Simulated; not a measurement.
# In5CoHoYSi2Pt2, r2SCAN: a self-consistent calculation at fixed positions

Program: an electronic-structure code (development build), plane waves with its own PAW datasets. The cell is a stack of two films. It was generated, and needn't be a real material.

## Input

Lengths are in Å, energies in eV and positions fractional. Keys for the starting density, mixing and convergence are left out.

```yaml
crystal:
  lattice:
    - [4.398872, 0.13304, -0.011375]
    - [0.13304, 4.372684, -0.022048]
    - [-0.034742, -0.06734, 13.624345]
  atoms:
    - { symbol: In, position: [0.55077, 0.396863, 0.428983] }
    - { symbol: In, position: [0.068875, 0.854846, 0.435048] }
    - { symbol: In, position: [0.57702, 0.387861, 0.046798] }
    - { symbol: In, position: [0.087897, 0.914211, 0.055006] }
    - { symbol: Co, position: [0.56833, 0.862153, 0.544243] }
    - { symbol: In, position: [0.09166, 0.37797, 0.247064] }
    - { symbol: Ho, position: [0.602173, 0.899058, 0.251097] }
    - { symbol: "Y", position: [0.903938, 0.639705, 0.832242] }
    - { symbol: Si, position: [0.340629, 0.18847, 0.917755] }
    - { symbol: Si, position: [0.333414, 0.145491, 0.754825] }
    - { symbol: Pt, position: [0.330533, 0.639156, 0.67114] }
    - { symbol: Pt, position: [0.85206, 0.181332, 0.671046] }
kpoints:
  mp_grid: { grid: [4, 4, 2], shift: [0.0, 0.5, 0.0] }
magnetization:
  spin_polarized: false
scf:
  occupations: { method: fermi_dirac }
  lower_state_search: standard
hamiltonian:
  pseudopotentials: { kind: paw }
  xc: r2scan
basis:
  ecutwfc: 500
```

## Result

- Free energy: -74731.5738 eV per cell, -6227.6311 eV per atom (its zero depends on the PAW datasets)
- Energy extrapolated to zero smearing: -74731.2782 eV per cell
- Valence electrons: 158
- k-points at the start of the run: 16
- Spin: not polarised

Electrons near each atom are the smooth valence density's integral over a sphere (radii in Å: In 1.40, Co 1.39, Ho 1.40, Y 1.40, Si 1.40, Pt 1.40). The spheres may overlap, only waves up to 11 Å⁻¹ are summed, and the values aren't ionic charges.

| Atom | Electrons |
|---|---|
| In 1 | 11.53 |
| In 2 | 11.52 |
| In 3 | 11.67 |
| In 4 | 11.53 |
| Co 5 | 16.77 |
| In 6 | 11.53 |
| Ho 7 | 18.94 |
| Y 8 | 8.79 |
| Si 9 | 3.76 |
| Si 10 | 3.81 |
| Pt 11 | 17.10 |
| Pt 12 | 17.00 |

Long-wave Fourier components of the smooth valence density, as its integral over the cell times exp(-iG·r), in electrons:

| h k l | d, Å | Re | Im |
|---|---|---|---|
| 0 0 1 | 13.624 | -23.1 | -1.16 |
| 0 0 2 | 6.812 | -7.38 | -21.4 |
| 0 0 3 | 4.541 | 16.4 | -0.14 |
| 1 0 0 | 4.393 | -13.7 | 8.40 |
| 0 1 0 | 4.367 | 9.22 | 14.5 |
| 1 0 -1 | 4.186 | 11.5 | -11.1 |
| 1 0 1 | 4.175 | 16.0 | 1.82 |
| 0 1 -1 | 4.170 | -6.97 | -3.64 |
| 0 1 1 | 4.146 | -7.08 | -20.3 |
| 1 0 -2 | 3.700 | -9.75 | -8.43 |
| 0 1 -2 | 3.692 | 4.42 | 12.6 |
| 1 0 2 | 3.684 | -9.42 | 6.39 |
| 0 1 2 | 3.660 | 4.02 | -2.16 |
| 0 0 4 | 3.406 | 20.0 | 6.85 |

This state isn't known to be the ground state.
